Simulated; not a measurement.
# V2Be2O2, a composed functional: a self-consistent calculation at fixed positions

Program: an electronic-structure code (development build), plane waves with its own PAW datasets. The cell is a known structure type with other elements put in, at an estimated volume. It was generated, and needn't be a real material.

## Input

Lengths are in Å, energies in eV and positions fractional. Keys for the starting density, mixing and convergence are left out.

```yaml
crystal:
  lattice:
    - [3.224022, 0.0, 0.0]
    - [0.0, 2.814623, 0.0]
    - [0.0, 0.0, 6.746566]
  atoms:
    - { symbol: V, position: [0.0, 0.5, 0.1148], spin: 2.0 }
    - { symbol: V, position: [0.5, 0.0, 0.8852], spin: 2.0 }
    - { symbol: Be, position: [0.0, 0.0, 0.3279] }
    - { symbol: Be, position: [0.5, 0.5, 0.6721] }
    - { symbol: O, position: [0.0, 0.0, 0.9542] }
    - { symbol: O, position: [0.5, 0.5, 0.0458] }
kpoints:
  mp_grid: { grid: [6, 6, 3], shift: [0, 0, 0] }
magnetization:
  spin_polarized: true
scf:
  occupations: { method: fermi_dirac, width: 0.0124 }
hamiltonian:
  pseudopotentials: { kind: paw }
  xc: { exchange: pbe, correlation: pbe, exx: { coeff: 0.159 } }
basis:
  ecutwfc: 420
```

## Result

- Free energy: -7133.6768 eV per cell, -1188.9461 eV per atom (its zero depends on the PAW datasets)
- Energy extrapolated to zero smearing: -7133.6767 eV per cell
- Valence electrons: 42
- k-points at the start of the run: 32
- Spin: collinear
- Total spin moment of the cell: about 0.1 μB

Electrons near each atom are the smooth valence density's integral over a sphere (radii in Å: V 1.40, Be 1.31, O 0.95). The spheres may overlap, only waves up to 11 Å⁻¹ are summed, and the values aren't ionic charges. The spin moments are the program's own, from other spheres that don't overlap.

| Atom | Electrons | Spin moment, μB |
|---|---|---|
| V 1 | 15.59 | 0.39 |
| V 2 | 15.59 | -0.37 |
| Be 3 | 2.14 | 0.02 |
| Be 4 | 2.14 | -0.01 |
| O 5 | 6.31 | 0.01 |
| O 6 | 6.31 | 0.00 |

Long-wave Fourier components of the smooth valence density, as its integral over the cell times exp(-iG·r), in electrons:

| h k l | d, Å | Re | Im |
|---|---|---|---|
| 0 0 1 | 6.747 | 26.9 | 0.00 |
| 0 0 2 | 3.373 | 8.93 | -0.01 |
| 1 0 1 | 2.909 | 0.00 | -9.49 |
| 1 0 -1 | 2.909 | 0.00 | 9.49 |
| 0 1 1 | 2.598 | 0.00 | 11.6 |
| 0 1 -1 | 2.598 | 0.00 | -11.6 |
| 1 0 2 | 2.331 | 0.00 | -9.23 |
| 1 0 -2 | 2.331 | 0.00 | 9.23 |
| 0 0 3 | 2.249 | -2.15 | 0.00 |
| 0 1 2 | 2.161 | 0.00 | 15.9 |
| 0 1 -2 | 2.161 | 0.00 | -15.9 |
| 1 1 0 | 2.120 | -5.52 | 0.00 |
| 1 -1 0 | 2.120 | -5.52 | 0.00 |
| 1 1 1 | 2.023 | -2.60 | 0.00 |

This state isn't known to be the ground state.
